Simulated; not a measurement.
# Au3Cu, HSE06: a self-consistent calculation at fixed positions

Program: an electronic-structure code (development build), plane waves with its own PAW datasets. The cell matches entry 1510492 of the Crystallography Open Database, at 0.975 times its volume per atom.

## Input

Lengths are in Å, energies in eV and positions fractional. Keys for the starting density, mixing and convergence are left out.

```yaml
crystal:
  lattice:
    - [3.94647482, 0.0, 0.0]
    - [0.0, 3.94647482, 0.0]
    - [0.0, 0.0, 3.94647482]
  atoms:
    - { symbol: Au, position: [0.0, 0.5, 0.5] }
    - { symbol: Au, position: [0.5, 0.0, 0.5] }
    - { symbol: Au, position: [0.5, 0.5, 0.0] }
    - { symbol: Cu, position: [0.0, 0.0, 0.0], spin: 1.0 }
kpoints:
  mp_grid: { grid: [3, 3, 3], shift: [0, 0, 0] }
magnetization:
  spin_polarized: true
scf:
  occupations: { method: fermi_dirac, width: 0.0487 }
hamiltonian:
  pseudopotentials: { kind: paw }
  xc: hse06
basis:
  ecutwfc: 420
```

## Result

The hybrid ran on the mesh above. Its free energy and density were then corrected to a 5×5×5 mesh, by adding the change that a PBE run showed between the two meshes.

- Free energy: -46080.9432 eV per cell, -11520.2358 eV per atom (its zero depends on the PAW datasets)
- Valence electrons: 76
- k-points at the start of the run: 4
- Spin: collinear
- Total spin moment of the cell: about 0.2 μB

Electrons near each atom are the smooth valence density's integral over a sphere (radii in Å: Au 1.40, Cu 1.40). The spheres may overlap, only waves up to 11 Å⁻¹ are summed, and the values aren't ionic charges. The spin moments are the program's own, from other spheres that don't overlap.

| Atom | Electrons | Spin moment, μB |
|---|---|---|
| Au 1 | 17.98 | 0.04 |
| Au 2 | 17.98 | 0.04 |
| Au 3 | 17.98 | 0.04 |
| Cu 4 | 18.52 | 0.01 |

Long-wave Fourier components of the smooth valence density, as its integral over the cell times exp(-iG·r), in electrons:

| h k l | d, Å | Re | Im |
|---|---|---|---|
| 0 0 1 | 3.946 | 1.96 | 0.00 |
| 0 1 0 | 3.946 | 1.96 | 0.00 |
| 1 0 0 | 3.946 | 1.96 | 0.00 |
| 0 1 1 | 2.791 | 3.18 | 0.00 |
| 0 1 -1 | 2.791 | 3.18 | 0.00 |
| 1 0 1 | 2.791 | 3.18 | 0.00 |
| 1 0 -1 | 2.791 | 3.18 | 0.00 |
| 1 1 0 | 2.791 | 3.18 | 0.00 |
| 1 -1 0 | 2.791 | 3.18 | 0.00 |
| 1 1 1 | 2.279 | 38.4 | 0.00 |
| 1 1 -1 | 2.279 | 38.4 | 0.00 |
| 1 -1 1 | 2.279 | 38.4 | 0.00 |
| 1 -1 -1 | 2.279 | 38.4 | 0.00 |
| 0 0 2 | 1.973 | 32.1 | 0.00 |

This state isn't known to be the ground state.
